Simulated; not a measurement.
# YRh2Ge2, HSE06: a self-consistent calculation at fixed positions

Program: an electronic-structure code (development build), plane waves with its own PAW datasets. The cell is a known structure type with other elements put in, then strained and with its atoms displaced. It was generated, and needn't be a real material.

## Input

Lengths are in Å, energies in eV and positions fractional. Keys for the starting density, mixing and convergence are left out.

```yaml
crystal:
  lattice:
    - [0.053474, 3.934635, -0.05299]
    - [4.032783, 0.053474, 0.001729]
    - [2.040971, 2.060168, -5.058007]
  atoms:
    - { symbol: "Y", position: [0.002989, 0.9689, 0.022343] }
    - { symbol: Rh, position: [0.757965, 0.258752, 0.509155], spin: 1.0 }
    - { symbol: Rh, position: [0.229194, 0.738837, 0.495818], spin: 1.0 }
    - { symbol: Ge, position: [0.368919, 0.37609, 0.23749] }
    - { symbol: Ge, position: [0.594987, 0.628729, 0.750945] }
kpoints:
  mp_grid: { grid: [3, 3, 2], shift: [0, 0, 0] }
magnetization:
  spin_polarized: true
scf:
  occupations: { method: fermi_dirac }
hamiltonian:
  pseudopotentials: { kind: paw }
  xc: hse06
basis:
  ecutwfc: 420
```

## Result

The hybrid ran on the mesh above. Its free energy and density were then corrected to a 5×5×4 mesh, by adding the change that a PBE run showed between the two meshes.

- Free energy: -25256.9602 eV per cell, -5051.3920 eV per atom (its zero depends on the PAW datasets)
- Valence electrons: 73
- k-points at the start of the run: 10
- Spin: collinear, with every site's spin moment under 0.01 μB

Electrons near each atom are the smooth valence density's integral over a sphere (radii in Å: Y 1.40, Rh 1.40, Ge 1.40). The spheres may overlap, only waves up to 11 Å⁻¹ are summed, and the values aren't ionic charges.

| Atom | Electrons |
|---|---|
| Y 1 | 8.89 |
| Rh 2 | 16.76 |
| Rh 3 | 16.75 |
| Ge 4 | 13.65 |
| Ge 5 | 13.70 |

Long-wave Fourier components of the smooth valence density, as its integral over the cell times exp(-iG·r), in electrons:

| h k l | d, Å | Re | Im |
|---|---|---|---|
| 0 0 1 | 5.031 | -19.6 | -0.65 |
| 0 1 0 | 3.744 | -10.3 | 1.50 |
| 0 1 1 | 3.741 | -6.88 | 0.02 |
| 1 0 1 | 3.696 | -11.5 | -3.32 |
| 1 0 0 | 3.630 | -7.48 | -1.88 |
| 1 1 1 | 2.854 | 3.28 | 2.06 |
| 1 -1 0 | 2.778 | 2.80 | 0.71 |
| 1 0 2 | 2.586 | 19.5 | 1.03 |
| 0 1 -1 | 2.580 | 16.5 | 0.82 |
| 0 1 2 | 2.577 | 12.8 | 0.35 |
| 1 0 -1 | 2.519 | 13.9 | 1.27 |
| 0 0 2 | 2.515 | 4.54 | -2.97 |
| 1 1 2 | 2.502 | 21.8 | -0.09 |
| 1 1 0 | 2.463 | 22.5 | 1.64 |

This state isn't known to be the ground state.
